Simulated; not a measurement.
# Ba2Ni2P2F2, PBE +U with spin-orbit coupling: a self-consistent calculation at fixed positions

Program: an electronic-structure code (development build), plane waves with its own PAW datasets. The cell is a known structure type with other elements put in, at an estimated volume. It was generated, and needn't be a real material.

## Input

Lengths are in Å, energies in eV and positions fractional. Keys for the starting density, mixing and convergence are left out.

```yaml
crystal:
  lattice:
    - [4.094502, 0.0, 0.0]
    - [0.0, 4.094502, 0.0]
    - [0.0, 0.0, 9.311231]
  atoms:
    - { symbol: Ba, position: [0.25, 0.25, 0.33343] }
    - { symbol: Ba, position: [0.75, 0.75, 0.66657] }
    - { symbol: Ni, position: [0.25, 0.75, 0.0], spin: 2, spin_axis: [0.42275, 0.90032, -0.10345] }
    - { symbol: Ni, position: [0.75, 0.25, 0.0], spin: 2, spin_axis: [0.42275, 0.90032, -0.10345] }
    - { symbol: P, position: [0.75, 0.75, 0.1444] }
    - { symbol: P, position: [0.25, 0.25, 0.8556] }
    - { symbol: F, position: [0.25, 0.75, 0.5] }
    - { symbol: F, position: [0.75, 0.25, 0.5] }
kpoints:
  mp_grid: { grid: [5, 5, 2], shift: [0.0, 0.0, 0.0] }
magnetization:
  noncollinear: true
  spin_orbit: true
scf:
  occupations: { method: methfessel_paxton, width: 0.0444 }
hamiltonian:
  pseudopotentials: { kind: paw_fr }
  xc: pbe
  hubbard:
    projectors: all-electron-ortho-atomic
    sites: [{ species: Ni, l: d, u_eff: 3.22 }]
basis:
  ecutwfc: 420
```

## Result

- Free energy: -26722.5704 eV per cell, -3340.3213 eV per atom (its zero depends on the PAW datasets)
- Energy extrapolated to zero smearing: -26722.5707 eV per cell
- Valence electrons: 80
- k-points at the start of the run: 26
- Spin: spinor wavefunctions
- Total spin moment of the cell: about (0.1, 0.7, 0.0) μB

Electrons near each atom are the smooth valence density's integral over a sphere (radii in Å: Ba 1.40, Ni 1.38, P 1.39, F 0.96). The spheres may overlap, only waves up to 11 Å⁻¹ are summed, and the values aren't ionic charges. The spin moments are the program's own, under a smooth weight round each atom that overlaps its neighbours', so an atom can show some of a neighbour's spin and they needn't add up to the total.

| Atom | Electrons | Spin moment (x, y, z), μB |
|---|---|---|
| Ba 1 | 7.43 | 0.00, 0.01, 0.00 |
| Ba 2 | 7.43 | 0.00, 0.01, 0.00 |
| Ni 3 | 17.51 | 0.02, 0.21, -0.01 |
| Ni 4 | 17.51 | 0.02, 0.21, -0.01 |
| P 5 | 4.41 | 0.01, 0.05, 0.00 |
| P 6 | 4.41 | 0.01, 0.05, 0.00 |
| F 7 | 6.73 | 0.00, 0.00, 0.00 |
| F 8 | 6.73 | 0.00, 0.00, 0.00 |

Eigenvalues of the Hubbard occupation matrices (spin and orbital together):

- Ni 3 3d: 0.81 0.85 0.85 0.89 0.89 0.90 0.93 0.93 0.94 0.95
- Ni 4 3d: 0.81 0.85 0.85 0.89 0.89 0.90 0.93 0.93 0.94 0.95

Long-wave Fourier components of the smooth valence density, as its integral over the cell times exp(-iG·r), in electrons:

| h k l | d, Å | Re | Im |
|---|---|---|---|
| 0 0 1 | 9.311 | 18.0 | 0.00 |
| 0 0 2 | 4.656 | 36.8 | 0.00 |
| 0 1 1 | 3.748 | -4.27 | 0.00 |
| 0 1 -1 | 3.748 | 4.27 | 0.00 |
| 1 0 1 | 3.748 | -4.27 | 0.00 |
| 1 0 -1 | 3.748 | 4.27 | 0.00 |
| 0 0 3 | 3.104 | 20.1 | 0.00 |
| 0 1 2 | 3.075 | 9.82 | 0.00 |
| 0 1 -2 | 3.075 | -9.82 | 0.00 |
| 1 0 2 | 3.075 | 9.82 | 0.00 |
| 1 0 -2 | 3.075 | -9.82 | 0.00 |
| 1 1 0 | 2.895 | 28.0 | 0.00 |
| 1 -1 0 | 2.895 | -28.0 | 0.00 |
| 1 1 1 | 2.765 | 16.8 | 0.00 |

This state isn't known to be the ground state.
